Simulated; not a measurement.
# Pt4P8, a composed functional: a self-consistent calculation at fixed positions

Program: an electronic-structure code (development build), plane waves with its own PAW datasets. The cell matches entry 5910111 of the Crystallography Open Database, at 1.041 times its volume per atom.

## Input

Lengths are in Å, energies in eV and positions fractional. Keys for the starting density, mixing and convergence are left out.

```yaml
crystal:
  lattice:
    - [5.75652998, 0.0, 0.0]
    - [0.0, 5.75652998, 0.0]
    - [0.0, 0.0, 5.75652998]
  atoms:
    - { symbol: Pt, position: [0.0, 0.0, 0.0] }
    - { symbol: Pt, position: [0.5, 0.0, 0.5] }
    - { symbol: Pt, position: [0.5, 0.5, 0.0] }
    - { symbol: Pt, position: [0.0, 0.5, 0.5] }
    - { symbol: P, position: [0.384, 0.384, 0.384] }
    - { symbol: P, position: [0.116, 0.616, 0.884] }
    - { symbol: P, position: [0.884, 0.116, 0.616] }
    - { symbol: P, position: [0.616, 0.884, 0.116] }
    - { symbol: P, position: [0.616, 0.616, 0.616] }
    - { symbol: P, position: [0.884, 0.384, 0.116] }
    - { symbol: P, position: [0.116, 0.884, 0.384] }
    - { symbol: P, position: [0.384, 0.116, 0.884] }
kpoints:
  mp_grid: { grid: [3, 3, 3], shift: [0.5, 0.5, 0.5] }
magnetization:
  spin_polarized: false
scf:
  occupations: { method: gaussian, width: 0.1235 }
  lower_state_search: "off"
hamiltonian:
  pseudopotentials: { kind: paw }
  xc: { exchange: { rpw86: 0.87, rpbe: 0.13 }, correlation: pbesol }
basis:
  ecutwfc: 420
```

## Result

- Free energy: -56599.5749 eV per cell, -4716.6312 eV per atom (its zero depends on the PAW datasets)
- Energy extrapolated to zero smearing: -56599.5749 eV per cell
- Valence electrons: 112
- k-points at the start of the run: 4
- Spin: not polarised

Electrons near each atom are the smooth valence density's integral over a sphere (radii in Å: Pt 1.40, P 1.39). The spheres may overlap, only waves up to 11 Å⁻¹ are summed, and the values aren't ionic charges.

| Atom | Electrons |
|---|---|
| Pt 1 | 17.37 |
| Pt 2 | 17.37 |
| Pt 3 | 17.37 |
| Pt 4 | 17.37 |
| P 5 | 4.86 |
| P 6 | 4.86 |
| P 7 | 4.86 |
| P 8 | 4.86 |
| P 9 | 4.86 |
| P 10 | 4.86 |
| P 11 | 4.86 |
| P 12 | 4.86 |

Long-wave Fourier components of the smooth valence density, as the integral over the cell of the density times exp(-iG·r), in electrons:

| h k l | d, Å | Re | Im |
|---|---|---|---|
| 1 1 1 | 3.324 | 40.0 | 0.00 |
| 1 1 -1 | 3.324 | 40.0 | 0.00 |
| 1 -1 1 | 3.324 | 40.0 | 0.00 |
| 1 -1 -1 | 3.324 | 40.0 | 0.00 |
| 0 0 2 | 2.878 | 43.2 | 0.00 |
| 0 2 0 | 2.878 | 43.2 | 0.00 |
| 2 0 0 | 2.878 | 43.2 | 0.00 |
| 0 2 1 | 2.574 | 6.24 | 0.00 |
| 0 2 -1 | 2.574 | -6.24 | 0.00 |
| 1 0 2 | 2.574 | 6.24 | 0.00 |
| 1 0 -2 | 2.574 | -6.24 | 0.00 |
| 2 1 0 | 2.574 | 6.24 | 0.00 |
| 2 -1 0 | 2.574 | -6.24 | 0.00 |
| 1 1 2 | 2.350 | -3.41 | 0.00 |

This state isn't known to be the ground state.
